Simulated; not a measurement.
# V2Ti2O6, a composed functional: a self-consistent calculation at fixed positions

Program: an electronic-structure code (development build), plane waves with its own PAW datasets. The cell is a known structure type with other elements put in, at an estimated volume. It was generated, and needn't be a real material.

## Input

Lengths are in Å, energies in eV and positions fractional. Keys for the starting density, mixing and convergence are left out.

```yaml
crystal:
  lattice:
    - [2.6072591, 4.51590077, 0.0]
    - [-2.6072591, 4.51590077, 0.0]
    - [-2.6072591, 1.50529655, 4.81154137]
  atoms:
    - { symbol: V, position: [0.35537, 0.28926, 0.06611] }
    - { symbol: V, position: [0.64463, 0.71074, 0.93389] }
    - { symbol: Ti, position: [0.1464, 0.7072, 0.4392] }
    - { symbol: Ti, position: [0.8536, 0.2928, 0.5608] }
    - { symbol: O, position: [0.56249, 0.21577, 0.73518] }
    - { symbol: O, position: [0.22174, 0.82731, 0.73518] }
    - { symbol: O, position: [0.95095, 0.48656, 0.73518] }
    - { symbol: O, position: [0.43751, 0.78423, 0.26482] }
    - { symbol: O, position: [0.77826, 0.17269, 0.26482] }
    - { symbol: O, position: [0.04905, 0.51344, 0.26482] }
kpoints:
  mp_grid: { grid: [4, 5, 4], shift: [0.0, 0.5, 0.5] }
magnetization:
  spin_polarized: false
scf:
  occupations: { method: fermi_dirac }
  lower_state_search: "off"
hamiltonian:
  pseudopotentials: { kind: paw }
  xc:
    exchange: { pbe: { weight: 1.0, kappa: 0.972, mu: 0.1694 } }
    correlation: lda
basis:
  ecutwfc: 420
```

## Result

- Free energy: -14300.8343 eV per cell, -1430.0834 eV per atom (its zero depends on the PAW datasets)
- Energy extrapolated to zero smearing: -14300.7235 eV per cell
- Valence electrons: 86
- k-points at the start of the run: 40
- Spin: not polarised

Electrons near each atom are the smooth valence density's integral over a sphere (radii in Å: V 1.40, Ti 1.40, O 0.95). The spheres may overlap, only waves up to 11 Å⁻¹ are summed, and the values aren't ionic charges.

| Atom | Electrons |
|---|---|
| V 1 | 12.04 |
| V 2 | 12.04 |
| Ti 3 | 11.68 |
| Ti 4 | 11.68 |
| O 5 | 5.73 |
| O 6 | 5.73 |
| O 7 | 5.73 |
| O 8 | 5.73 |
| O 9 | 5.73 |
| O 10 | 5.73 |

Long-wave Fourier components of the smooth valence density, as its integral over the cell times exp(-iG·r), in electrons:

| h k l | d, Å | Re | Im |
|---|---|---|---|
| 0 0 1 | 4.811 | -1.22 | 0.00 |
| 1 0 0 | 4.310 | 0.65 | 0.00 |
| 0 1 1 | 4.310 | 0.65 | 0.00 |
| 1 1 0 | 4.310 | 0.65 | 0.00 |
| 1 0 -1 | 3.828 | -12.4 | 0.00 |
| 1 1 1 | 3.828 | -12.4 | 0.00 |
| 0 1 0 | 3.828 | -12.4 | 0.00 |
| 0 1 2 | 2.819 | -23.4 | 0.00 |
| 1 0 1 | 2.819 | -23.4 | 0.00 |
| 1 1 -1 | 2.819 | -23.4 | 0.00 |
| 1 -1 -1 | 2.607 | 16.1 | 0.00 |
| 2 1 0 | 2.607 | 16.1 | 0.00 |
| 1 2 1 | 2.607 | 16.1 | 0.00 |
| 1 1 2 | 2.432 | -0.15 | 0.00 |

This state isn't known to be the ground state.
